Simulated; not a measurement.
# ClBi2O4Yb, PBE: a self-consistent calculation at fixed positions

Program: an electronic-structure code (development build), plane waves with its own PAW datasets. The cell is disordered. It was generated, and needn't be a real material.

## Input

Lengths are in Å, energies in eV and positions fractional. Keys for the starting density, mixing and convergence are left out.

```yaml
crystal:
  lattice:
    - [4.873868, -0.494081, 0.896908]
    - [-0.57564, 6.182439, -0.00415]
    - [0.290065, -0.19709, 4.825482]
  atoms:
    - { symbol: Cl, position: [0.957087, 0.604763, 0.627453] }
    - { symbol: Bi, position: [0.448463, 0.467355, 0.389906] }
    - { symbol: Bi, position: [0.409647, 0.989923, 0.544556] }
    - { symbol: O, position: [0.56762, 0.405123, 0.862014] }
    - { symbol: O, position: [0.842889, 0.291445, 0.123949] }
    - { symbol: O, position: [0.837698, 0.26703, 0.524863] }
    - { symbol: O, position: [0.186701, 0.27346, 0.846231] }
    - { symbol: Yb, position: [0.969952, 0.878346, 0.13772] }
kpoints:
  mp_grid: { grid: [4, 3, 4], shift: [0.5, 0.0, 0.0] }
magnetization:
  spin_polarized: false
scf:
  occupations: { method: fermi_dirac }
  lower_state_search: "off"
hamiltonian:
  pseudopotentials: { kind: paw }
  xc: pbe
basis:
  ecutwfc: 420
```

## Result

- Free energy: -41926.0163 eV per cell, -5240.7520 eV per atom (its zero depends on the PAW datasets)
- Energy extrapolated to zero smearing: -41925.9166 eV per cell
- Valence electrons: 85
- k-points at the start of the run: 24
- Spin: not polarised

Electrons near each atom are the smooth valence density's integral over a sphere (radii in Å: Cl 1.28, Bi 1.40, O 0.95, Yb 1.40). The spheres may overlap, only waves up to 11 Å⁻¹ are summed, and the values aren't ionic charges.

| Atom | Electrons |
|---|---|
| Cl 1 | 6.30 |
| Bi 2 | 12.64 |
| Bi 3 | 12.84 |
| O 4 | 5.39 |
| O 5 | 5.33 |
| O 6 | 5.39 |
| O 7 | 5.36 |
| Yb 8 | 21.95 |

Long-wave Fourier components of the smooth valence density, as its integral over the cell times exp(-iG·r), in electrons:

| h k l | d, Å | Re | Im |
|---|---|---|---|
| 0 1 0 | 6.096 | 3.63 | -3.05 |
| 1 0 0 | 4.749 | 7.56 | 1.80 |
| 0 0 1 | 4.694 | -4.98 | -9.87 |
| 1 -1 0 | 4.133 | 11.8 | -15.9 |
| 1 0 1 | 3.825 | 27.0 | -4.09 |
| 0 1 -1 | 3.721 | -4.24 | 10.9 |
| 0 1 1 | 3.718 | 15.3 | -2.87 |
| 1 -1 1 | 3.482 | 15.7 | -16.1 |
| 1 1 0 | 3.451 | 13.8 | 8.30 |
| 0 2 0 | 3.048 | 5.99 | 25.8 |
| 1 1 1 | 3.042 | 20.0 | -7.96 |
| 1 0 -1 | 3.001 | 12.7 | 15.1 |
| 1 -1 -1 | 2.825 | 16.5 | 8.03 |
| 1 -2 0 | 2.811 | -14.6 | -15.5 |

This state isn't known to be the ground state.
